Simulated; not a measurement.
# CrO3K, r2SCAN: a self-consistent calculation at fixed positions

Program: an electronic-structure code (development build), plane waves with its own PAW datasets. The cell is a known structure type with other elements put in, at an estimated volume. It was generated, and needn't be a real material.

## Input

Lengths are in Å, energies in eV and positions fractional. Keys for the starting density, mixing and convergence are left out.

```yaml
crystal:
  lattice:
    - [3.71671879, 0.0, 0.0]
    - [0.0, 3.71671879, 0.0]
    - [0.0, 0.0, 3.71671879]
  atoms:
    - { symbol: Cr, position: [0.0, 0.0, 0.0], spin: 1.0 }
    - { symbol: O, position: [0.5, 0.0, 0.0] }
    - { symbol: O, position: [0.0, 0.5, 0.0] }
    - { symbol: O, position: [0.0, 0.0, 0.5] }
    - { symbol: K, position: [0.5, 0.5, 0.5] }
kpoints:
  mp_grid: { grid: [5, 5, 5], shift: [0.5, 0.5, 0.5] }
magnetization:
  spin_polarized: true
scf:
  occupations: { method: fermi_dirac, width: 0.0971 }
hamiltonian:
  pseudopotentials: { kind: paw }
  xc: r2scan
basis:
  ecutwfc: 500
```

## Result

- Free energy: -6632.1863 eV per cell, -1326.4373 eV per atom (its zero depends on the PAW datasets)
- Energy extrapolated to zero smearing: -6632.1761 eV per cell
- Valence electrons: 41
- k-points at the start of the run: 10
- Spin: collinear, with every site's spin moment under 0.01 μB

Electrons near each atom are the smooth valence density's integral over a sphere (radii in Å: Cr 1.40, O 0.95, K 1.40). The spheres may overlap, only waves up to 11 Å⁻¹ are summed, and the values aren't ionic charges.

| Atom | Electrons |
|---|---|
| Cr 1 | 15.16 |
| O 2 | 5.73 |
| O 3 | 5.73 |
| O 4 | 5.73 |
| K 5 | 8.05 |

Long-wave Fourier components of the smooth valence density, as its integral over the cell times exp(-iG·r), in electrons:

| h k l | d, Å | Re | Im |
|---|---|---|---|
| 0 0 1 | 3.717 | 9.26 | 0.00 |
| 0 1 0 | 3.717 | 9.26 | 0.00 |
| 1 0 0 | 3.717 | 9.26 | 0.00 |
| 0 1 1 | 2.628 | 8.66 | 0.00 |
| 0 1 -1 | 2.628 | 8.66 | 0.00 |
| 1 0 1 | 2.628 | 8.66 | 0.00 |
| 1 0 -1 | 2.628 | 8.66 | 0.00 |
| 1 1 0 | 2.628 | 8.66 | 0.00 |
| 1 -1 0 | 2.628 | 8.66 | 0.00 |
| 1 1 1 | 2.146 | -6.30 | 0.00 |
| 1 1 -1 | 2.146 | -6.30 | 0.00 |
| 1 -1 1 | 2.146 | -6.30 | 0.00 |
| 1 -1 -1 | 2.146 | -6.30 | 0.00 |
| 0 0 2 | 1.858 | 16.6 | 0.00 |

This state isn't known to be the ground state.
